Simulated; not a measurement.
# Pd10B4, r2SCAN: a self-consistent calculation at fixed positions

Program: an electronic-structure code (development build), plane waves with its own PAW datasets. The cell is strained, with displaced atoms. It was generated, and needn't be a real material.

## Input

Lengths are in Å, energies in eV and positions fractional. Keys for the starting density, mixing and convergence are left out.

```yaml
crystal:
  lattice:
    - [-0.083846, 4.946029, 0.089979]
    - [6.377986, -2.581193, -0.008002]
    - [0.632325, -0.109953, -5.291375]
  atoms:
    - { symbol: Pd, position: [0.59475, 0.003497, 0.795411] }
    - { symbol: Pd, position: [0.420413, 0.999754, 0.253785] }
    - { symbol: Pd, position: [0.800232, 0.434916, 0.673094] }
    - { symbol: Pd, position: [0.405745, 0.595172, 0.81221] }
    - { symbol: Pd, position: [0.223282, 0.562954, 0.311963] }
    - { symbol: Pd, position: [0.632671, 0.42257, 0.182324] }
    - { symbol: B, position: [0.401238, 0.201625, 0.933446] }
    - { symbol: B, position: [0.241448, 0.78707, 0.578441] }
    - { symbol: B, position: [0.590227, 0.789882, 0.066606] }
    - { symbol: B, position: [0.77476, 0.180678, 0.429814] }
    - { symbol: Pd, position: [0.148849, 0.187121, 0.573676] }
    - { symbol: Pd, position: [0.974054, 0.787591, 0.934867] }
    - { symbol: Pd, position: [0.822025, 0.828967, 0.438711] }
    - { symbol: Pd, position: [0.00677, 0.180091, 0.073422] }
kpoints:
  mp_grid: { grid: [4, 3, 4], shift: [0.0, 0.0, 0.0] }
magnetization:
  spin_polarized: false
scf:
  occupations: { method: tetrahedron }
  lower_state_search: "off"
hamiltonian:
  pseudopotentials: { kind: paw }
  xc: r2scan
basis:
  ecutwfc: 500
```

## Result

- Free energy: -70484.6821 eV per cell, -5034.6201 eV per atom (its zero depends on the PAW datasets)
- Valence electrons: 192
- k-points at the start of the run: 26
- Spin: not polarised

Electrons near each atom are the smooth valence density's integral over a sphere (radii in Å: Pd 1.40, B 1.15). The spheres may overlap, only waves up to 11 Å⁻¹ are summed, and the values aren't ionic charges.

| Atom | Electrons |
|---|---|
| Pd 1 | 18.08 |
| Pd 2 | 17.98 |
| Pd 3 | 17.48 |
| Pd 4 | 17.81 |
| Pd 5 | 17.56 |
| Pd 6 | 17.62 |
| B 7 | 3.10 |
| B 8 | 2.96 |
| B 9 | 3.42 |
| B 10 | 3.22 |
| Pd 11 | 17.69 |
| Pd 12 | 17.60 |
| Pd 13 | 17.57 |
| Pd 14 | 17.67 |

Long-wave Fourier components of the smooth valence density, as its integral over the cell times exp(-iG·r), in electrons:

| h k l | d, Å | Re | Im |
|---|---|---|---|
| 0 1 0 | 6.294 | 2.39 | 1.60 |
| 0 0 1 | 5.292 | 3.17 | -0.57 |
| 1 -1 0 | 4.646 | 5.44 | 6.04 |
| 1 0 0 | 4.554 | 1.30 | 6.45 |
| 0 1 1 | 4.294 | -1.70 | 1.09 |
| 0 1 -1 | 3.844 | 5.81 | 2.89 |
| 1 -1 -1 | 3.632 | 3.58 | -3.74 |
| 1 0 1 | 3.463 | -15.0 | 3.61 |
| 1 0 -1 | 3.441 | 5.61 | 1.14 |
| 1 -1 1 | 3.367 | -8.82 | -1.32 |
| 1 -2 0 | 3.246 | -2.56 | 3.24 |
| 1 1 0 | 3.153 | -0.21 | -2.91 |
| 0 2 0 | 3.147 | 13.8 | -4.37 |
| 1 -2 -1 | 2.915 | -22.6 | 3.64 |

This state isn't known to be the ground state.
